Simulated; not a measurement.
# Si2DyIr2, PBE: a self-consistent calculation at fixed positions

Program: an electronic-structure code (development build), plane waves with its own PAW datasets. The cell matches entry 1541047 of the Crystallography Open Database, at 0.990 times its volume per atom.

## Input

Lengths are in Å, energies in eV and positions fractional. Keys for the starting density, mixing and convergence are left out.

```yaml
crystal:
  lattice:
    - [0.0, 4.031268, 0.0]
    - [4.031268, 0.0, 0.0]
    - [2.015634, 2.015634, -4.936684]
  atoms:
    - { symbol: Si, position: [0.375, 0.375, 0.25] }
    - { symbol: Si, position: [0.625, 0.625, 0.75] }
    - { symbol: Dy, position: [0.0, 0.0, 0.0] }
    - { symbol: Ir, position: [0.75, 0.25, 0.5] }
    - { symbol: Ir, position: [0.25, 0.75, 0.5] }
kpoints:
  mp_grid: { grid: [5, 5, 4], shift: [0.0, 0.0, 0.0] }
magnetization:
  spin_polarized: false
scf:
  occupations: { method: fermi_dirac }
  lower_state_search: "off"
hamiltonian:
  pseudopotentials: { kind: paw }
  xc: pbe
basis:
  ecutwfc: 420
```

## Result

- Free energy: -35749.1786 eV per cell, -7149.8357 eV per atom (its zero depends on the PAW datasets)
- Energy extrapolated to zero smearing: -35748.7907 eV per cell
- Valence electrons: 62
- k-points at the start of the run: 33
- Spin: not polarised

Electrons near each atom are the smooth valence density's integral over a sphere (radii in Å: Si 1.40, Dy 1.40, Ir 1.40). The spheres may overlap, only waves up to 11 Å⁻¹ are summed, and the values aren't ionic charges.

| Atom | Electrons |
|---|---|
| Si 1 | 4.19 |
| Si 2 | 4.19 |
| Dy 3 | 17.94 |
| Ir 4 | 16.38 |
| Ir 5 | 16.38 |

Long-wave Fourier components of the smooth valence density, as its integral over the cell times exp(-iG·r), in electrons:

| h k l | d, Å | Re | Im |
|---|---|---|---|
| 0 0 1 | 4.937 | -11.2 | 0.00 |
| 0 1 0 | 3.732 | 12.0 | 0.00 |
| 0 1 1 | 3.732 | 12.0 | 0.00 |
| 1 0 0 | 3.732 | 12.0 | 0.00 |
| 1 0 1 | 3.732 | 12.0 | 0.00 |
| 1 1 1 | 2.850 | -4.90 | 0.00 |
| 1 -1 0 | 2.850 | -4.90 | 0.00 |
| 0 1 2 | 2.549 | 12.0 | 0.00 |
| 0 1 -1 | 2.549 | 12.0 | 0.00 |
| 1 0 2 | 2.549 | 12.0 | 0.00 |
| 1 0 -1 | 2.549 | 12.0 | 0.00 |
| 1 1 0 | 2.469 | 26.6 | 0.00 |
| 1 1 2 | 2.469 | 26.6 | 0.00 |
| 1 -1 1 | 2.469 | 26.6 | 0.00 |

This state isn't known to be the ground state.
